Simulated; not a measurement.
# Pb2Cu4Si2S7, PBE: a self-consistent calculation at fixed positions

Program: an electronic-structure code (development build), plane waves with its own PAW datasets. The cell is a crystal's, with a point defect. It was generated, and needn't be a real material.

## Input

Lengths are in Å, energies in eV and positions fractional. Keys for the starting density, mixing and convergence are left out.

```yaml
crystal:
  lattice:
    - [7.642813, 0.013285, -0.000815]
    - [0.011316, 6.444089, -0.123897]
    - [-0.000669, -0.119471, 6.399306]
  atoms:
    - { symbol: Pb, position: [0.000656, 0.350993, 0.869497], spin: 0.0 }
    - { symbol: Pb, position: [0.501198, 0.652069, 0.373503], spin: 0.0 }
    - { symbol: Cu, position: [0.248291, 0.175834, 0.37481], spin: 1.0 }
    - { symbol: Cu, position: [0.247527, 0.828883, 0.86977], spin: 1.0 }
    - { symbol: Cu, position: [0.757674, 0.17849, 0.360186], spin: 1.0 }
    - { symbol: Cu, position: [0.747076, 0.82381, 0.867662], spin: 1.0 }
    - { symbol: Si, position: [0.998411, 0.674988, 0.377423], spin: 0.0 }
    - { symbol: Si, position: [0.499565, 0.320016, 0.874579], spin: 0.0 }
    - { symbol: S, position: [0.002993, 0.359958, 0.468028], spin: 0.0 }
    - { symbol: S, position: [0.493693, 0.634155, 0.967211], spin: 0.0 }
    - { symbol: S, position: [0.992879, 0.710713, 0.032649], spin: 0.0 }
    - { symbol: S, position: [0.499087, 0.293296, 0.537297], spin: 0.0 }
    - { symbol: S, position: [0.272893, 0.165157, 0.000487], spin: 0.0 }
    - { symbol: S, position: [0.222626, 0.829262, 0.506467], spin: 0.0 }
    - { symbol: S, position: [0.721836, 0.158333, 0.998895], spin: 0.0 }
kpoints:
  mp_grid: { grid: [3, 3, 3], shift: [0.5, 0.5, 0.5] }
magnetization:
  spin_polarized: true
scf:
  occupations: { method: fermi_dirac }
hamiltonian:
  pseudopotentials: { kind: paw }
  xc: pbe
total_charge: 1
basis:
  ecutwfc: 420
```

## Result

- Free energy: -57910.0969 eV per cell, -3860.6731 eV per atom (its zero depends on the PAW datasets)
- Energy extrapolated to zero smearing: -57910.0312 eV per cell
- Valence electrons: 153
- k-points at the start of the run: 14
- Spin: collinear, with every site's spin moment under 0.01 μB

Electrons near each atom are the smooth valence density's integral over a sphere (radii in Å: Pb 1.40, Cu 1.40, Si 1.40, S 1.32). The spheres may overlap, only waves up to 11 Å⁻¹ are summed, and the values aren't ionic charges.

| Atom | Electrons |
|---|---|
| Pb 1 | 12.11 |
| Pb 2 | 12.00 |
| Cu 3 | 18.59 |
| Cu 4 | 18.62 |
| Cu 5 | 18.41 |
| Cu 6 | 18.44 |
| Si 7 | 3.61 |
| Si 8 | 4.00 |
| S 9 | 5.55 |
| S 10 | 5.53 |
| S 11 | 5.49 |
| S 12 | 5.51 |
| S 13 | 5.49 |
| S 14 | 5.51 |
| S 15 | 5.49 |

Long-wave Fourier components of the smooth valence density, as its integral over the cell times exp(-iG·r), in electrons:

| h k l | d, Å | Re | Im |
|---|---|---|---|
| 1 0 0 | 7.643 | 0.28 | -5.29 |
| 0 1 0 | 6.441 | 14.2 | -4.43 |
| 0 0 1 | 6.396 | 4.97 | 0.46 |
| 1 1 0 | 4.934 | 3.23 | -12.9 |
| 1 -1 0 | 4.917 | -3.23 | 7.61 |
| 1 0 -1 | 4.905 | 7.19 | -2.26 |
| 1 0 1 | 4.905 | 9.70 | 12.9 |
| 0 1 -1 | 4.627 | 31.8 | 29.1 |
| 0 1 1 | 4.455 | -25.8 | 29.5 |
| 1 1 -1 | 3.962 | -6.94 | 10.2 |
| 1 -1 1 | 3.954 | -1.31 | -3.83 |
| 1 1 1 | 3.853 | -7.27 | -3.15 |
| 1 -1 -1 | 3.845 | -3.66 | 5.61 |
| 2 0 0 | 3.821 | -37.8 | -0.99 |

This state isn't known to be the ground state.
